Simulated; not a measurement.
# HgBCu2S4, a composed functional: a self-consistent calculation at fixed positions

Program: an electronic-structure code (development build), plane waves with its own PAW datasets. The cell is a known structure type with other elements put in, then strained and with its atoms displaced. It was generated, and needn't be a real material.

## Input

Lengths are in Å, energies in eV and positions fractional. Keys for the starting density, mixing and convergence are left out.

```yaml
crystal:
  lattice:
    - [-0.039314, 5.277412, -0.023587]
    - [5.420998, -0.039314, 0.056054]
    - [2.636293, 2.642002, -5.131399]
  atoms:
    - { symbol: Hg, position: [0.994204, 0.009502, 0.003153] }
    - { symbol: B, position: [0.461426, 0.516345, 0.988703] }
    - { symbol: Cu, position: [0.222357, 0.764917, 0.526992] }
    - { symbol: Cu, position: [0.722107, 0.271237, 0.503076] }
    - { symbol: S, position: [0.619161, 0.647192, 0.252157] }
    - { symbol: S, position: [0.410156, 0.899978, 0.779611] }
    - { symbol: S, position: [0.143154, 0.132775, 0.255185] }
    - { symbol: S, position: [0.906951, 0.407794, 0.683694] }
kpoints:
  mp_grid: { grid: [4, 4, 4], shift: [0.5, 0.0, 0.5] }
magnetization:
  spin_polarized: false
scf:
  occupations: { method: fermi_dirac }
  lower_state_search: "off"
hamiltonian:
  pseudopotentials: { kind: paw }
  xc: { exchange: r2scan, correlation: pbe }
basis:
  ecutwfc: 500
```

## Result

- Free energy: -30866.1620 eV per cell, -3858.2703 eV per atom (its zero depends on the PAW datasets)
- Energy extrapolated to zero smearing: -30866.0977 eV per cell
- Valence electrons: 85
- k-points at the start of the run: 32
- Spin: not polarised

Electrons near each atom are the smooth valence density's integral over a sphere (radii in Å: Hg 1.40, B 1.15, Cu 1.40, S 1.32). The spheres may overlap, only waves up to 11 Å⁻¹ are summed, and the values aren't ionic charges.

| Atom | Electrons |
|---|---|
| Hg 1 | 19.01 |
| B 2 | 2.20 |
| Cu 3 | 18.78 |
| Cu 4 | 19.04 |
| S 5 | 5.50 |
| S 6 | 5.64 |
| S 7 | 5.48 |
| S 8 | 5.55 |

Long-wave Fourier components of the smooth valence density, as its integral over the cell times exp(-iG·r), in electrons:

| h k l | d, Å | Re | Im |
|---|---|---|---|
| 0 0 1 | 5.147 | -16.4 | 2.56 |
| 0 1 0 | 4.837 | 13.8 | -0.25 |
| 0 1 1 | 4.755 | 14.4 | 0.45 |
| 1 0 1 | 4.712 | 14.3 | -1.20 |
| 1 0 0 | 4.679 | 13.7 | -0.20 |
| 1 -1 0 | 3.809 | -14.5 | -6.49 |
| 1 1 1 | 3.754 | -16.0 | 0.02 |
| 1 -1 1 | 3.093 | 43.3 | -3.52 |
| 1 1 0 | 3.045 | 40.3 | -8.60 |
| 1 -1 -1 | 3.031 | 41.0 | 22.9 |
| 1 1 2 | 3.021 | 44.0 | 5.34 |
| 0 1 -1 | 2.927 | 15.2 | 0.57 |
| 1 0 2 | 2.888 | 9.21 | -2.04 |
| 0 1 2 | 2.872 | 12.4 | -0.67 |

This state isn't known to be the ground state.
